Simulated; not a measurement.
# La4Cu8, PBEsol: a self-consistent calculation at fixed positions

Program: an electronic-structure code (development build), plane waves with its own PAW datasets. The cell is strained, with displaced atoms. It was generated, and needn't be a real material.

## Input

Lengths are in Å, energies in eV and positions fractional. Keys for the starting density, mixing and convergence are left out.

```yaml
crystal:
  lattice:
    - [6.429411, 3.74605, -0.021312]
    - [-2.093113, 3.659407, 0.009987]
    - [-0.02751, 0.004388, 7.462227]
  atoms:
    - { symbol: La, position: [0.998681, 0.009105, 0.000657] }
    - { symbol: La, position: [0.999606, 0.008246, 0.49646] }
    - { symbol: La, position: [0.500823, 0.489463, 0.999613] }
    - { symbol: La, position: [0.504578, 0.494965, 0.505093] }
    - { symbol: Cu, position: [0.166705, 0.492609, 0.244145] }
    - { symbol: Cu, position: [0.16941, 0.514892, 0.75094] }
    - { symbol: Cu, position: [0.668516, 0.998212, 0.251914] }
    - { symbol: Cu, position: [0.667318, 0.006596, 0.743907] }
    - { symbol: Cu, position: [0.328593, 0.000581, 0.247364] }
    - { symbol: Cu, position: [0.334321, 0.994096, 0.748969] }
    - { symbol: Cu, position: [0.835232, 0.502062, 0.247971] }
    - { symbol: Cu, position: [0.832052, 0.482797, 0.748442] }
kpoints:
  mp_grid: { grid: [3, 4, 3], shift: [0.5, 0.0, 0.5] }
magnetization:
  spin_polarized: false
scf:
  occupations: { method: methfessel_paxton, width: 0.0285 }
  lower_state_search: "off"
hamiltonian:
  pseudopotentials: { kind: paw }
  xc: pbesol
basis:
  ecutwfc: 420
```

## Result

- Free energy: -77357.0894 eV per cell, -6446.4241 eV per atom (its zero depends on the PAW datasets)
- Energy extrapolated to zero smearing: -77357.0891 eV per cell
- Valence electrons: 196
- k-points at the start of the run: 19
- Spin: not polarised

Electrons near each atom are the smooth valence density's integral over a sphere (radii in Å: La 1.40, Cu 1.40). The spheres may overlap, only waves up to 11 Å⁻¹ are summed, and the values aren't ionic charges.

| Atom | Electrons |
|---|---|
| La 1 | 8.26 |
| La 2 | 8.26 |
| La 3 | 8.26 |
| La 4 | 8.26 |
| Cu 5 | 18.66 |
| Cu 6 | 18.64 |
| Cu 7 | 18.64 |
| Cu 8 | 18.67 |
| Cu 9 | 18.64 |
| Cu 10 | 18.65 |
| Cu 11 | 18.66 |
| Cu 12 | 18.66 |

Long-wave Fourier components of the smooth valence density, as its integral over the cell times exp(-iG·r), in electrons:

| h k l | d, Å | Re | Im |
|---|---|---|---|
| 0 0 1 | 7.462 | 0.10 | 0.08 |
| 1 0 0 | 7.441 | 0.41 | 0.15 |
| 1 0 -1 | 5.284 | 1.00 | 0.02 |
| 1 0 1 | 5.254 | 0.49 | -3.33 |
| 0 1 0 | 4.216 | 0.16 | -2.06 |
| 0 0 2 | 3.731 | -105 | -3.40 |
| 2 0 0 | 3.720 | -42.9 | -0.06 |
| 1 1 0 | 3.680 | -37.9 | -0.49 |
| 0 1 1 | 3.678 | -1.46 | -0.42 |
| 0 1 -1 | 3.663 | -1.24 | 0.03 |
| 1 -1 0 | 3.655 | -43.6 | 0.47 |
| 1 0 -2 | 3.343 | -0.20 | 0.06 |
| 2 0 -1 | 3.337 | 0.38 | 0.34 |
| 1 0 2 | 3.328 | -0.47 | 0.80 |

This state isn't known to be the ground state.
